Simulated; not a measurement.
# Bi4S4Br4, PBE: a self-consistent calculation at fixed positions

Program: an electronic-structure code (development build), plane waves with its own PAW datasets. The cell is a slab in vacuum. It was generated, and needn't be a real material.

## Input

Lengths are in Å, energies in eV and positions fractional. Keys for the starting density, mixing and convergence are left out.

```yaml
crystal:
  lattice:
    - [3.995615, 0.0, 0.0]
    - [0.005914, -9.651048, 0.0]
    - [0.0, 0.0, 16.865958]
  atoms:
    - { symbol: Bi, position: [0.238635, 0.126277, 0.045111] }
    - { symbol: Bi, position: [0.781592, 0.87576, 0.373778] }
    - { symbol: Bi, position: [0.219847, 0.366459, 0.264172] }
    - { symbol: Bi, position: [0.741358, 0.614103, 0.155344] }
    - { symbol: S, position: [0.220202, 0.010741, 0.336263] }
    - { symbol: S, position: [0.743352, 0.934607, 0.062575] }
    - { symbol: S, position: [0.288704, 0.457029, 0.102445] }
    - { symbol: S, position: [0.704724, 0.539007, 0.289643] }
    - { symbol: Br, position: [0.267911, 0.83313, 0.191951] }
    - { symbol: Br, position: [0.756101, 0.188541, 0.207264] }
    - { symbol: Br, position: [0.224256, 0.680058, 0.412328] }
    - { symbol: Br, position: [0.72638, 0.330128, 0.438835] }
kpoints:
  mp_grid: { grid: [5, 2, 1], shift: [0.5, 0.5, 0.0] }
magnetization:
  spin_polarized: false
scf:
  occupations: { method: fermi_dirac }
  lower_state_search: "off"
hamiltonian:
  pseudopotentials: { kind: paw }
  xc: pbe
basis:
  ecutwfc: 420
```

## Result

- Free energy: -64327.2602 eV per cell, -5360.6050 eV per atom (its zero depends on the PAW datasets)
- Energy extrapolated to zero smearing: -64327.1743 eV per cell
- Valence electrons: 112
- k-points at the start of the run: 5
- Spin: not polarised

Electrons near each atom are the smooth valence density's integral over a sphere (radii in Å: Bi 1.40, S 1.32, Br 1.40). The spheres may overlap, only waves up to 11 Å⁻¹ are summed, and the values aren't ionic charges.

| Atom | Electrons |
|---|---|
| Bi 1 | 12.59 |
| Bi 2 | 12.86 |
| Bi 3 | 12.68 |
| Bi 4 | 12.86 |
| S 5 | 5.42 |
| S 6 | 5.08 |
| S 7 | 5.29 |
| S 8 | 5.44 |
| Br 9 | 6.07 |
| Br 10 | 6.11 |
| Br 11 | 6.11 |
| Br 12 | 5.91 |

Long-wave Fourier components of the smooth valence density, as its integral over the cell times exp(-iG·r), in electrons:

| h k l | d, Å | Re | Im |
|---|---|---|---|
| 0 0 1 | 16.866 | 8.23 | -76.6 |
| 0 1 0 | 9.651 | -0.55 | 0.18 |
| 0 0 2 | 8.433 | -11.7 | -3.03 |
| 0 1 1 | 8.377 | 5.98 | -1.54 |
| 0 1 -1 | 8.377 | 0.56 | -15.3 |
| 0 1 2 | 6.350 | 10.6 | 5.97 |
| 0 1 -2 | 6.350 | 20.6 | -9.79 |
| 0 0 3 | 5.622 | 5.50 | -18.3 |
| 0 1 3 | 4.858 | 29.6 | -18.9 |
| 0 1 -3 | 4.858 | 8.86 | 7.42 |
| 0 2 0 | 4.825 | 3.27 | 4.11 |
| 0 2 1 | 4.639 | 13.6 | -22.2 |
| 0 2 -1 | 4.639 | -0.27 | -17.3 |
| 0 0 4 | 4.216 | -7.25 | -2.27 |

This state isn't known to be the ground state.
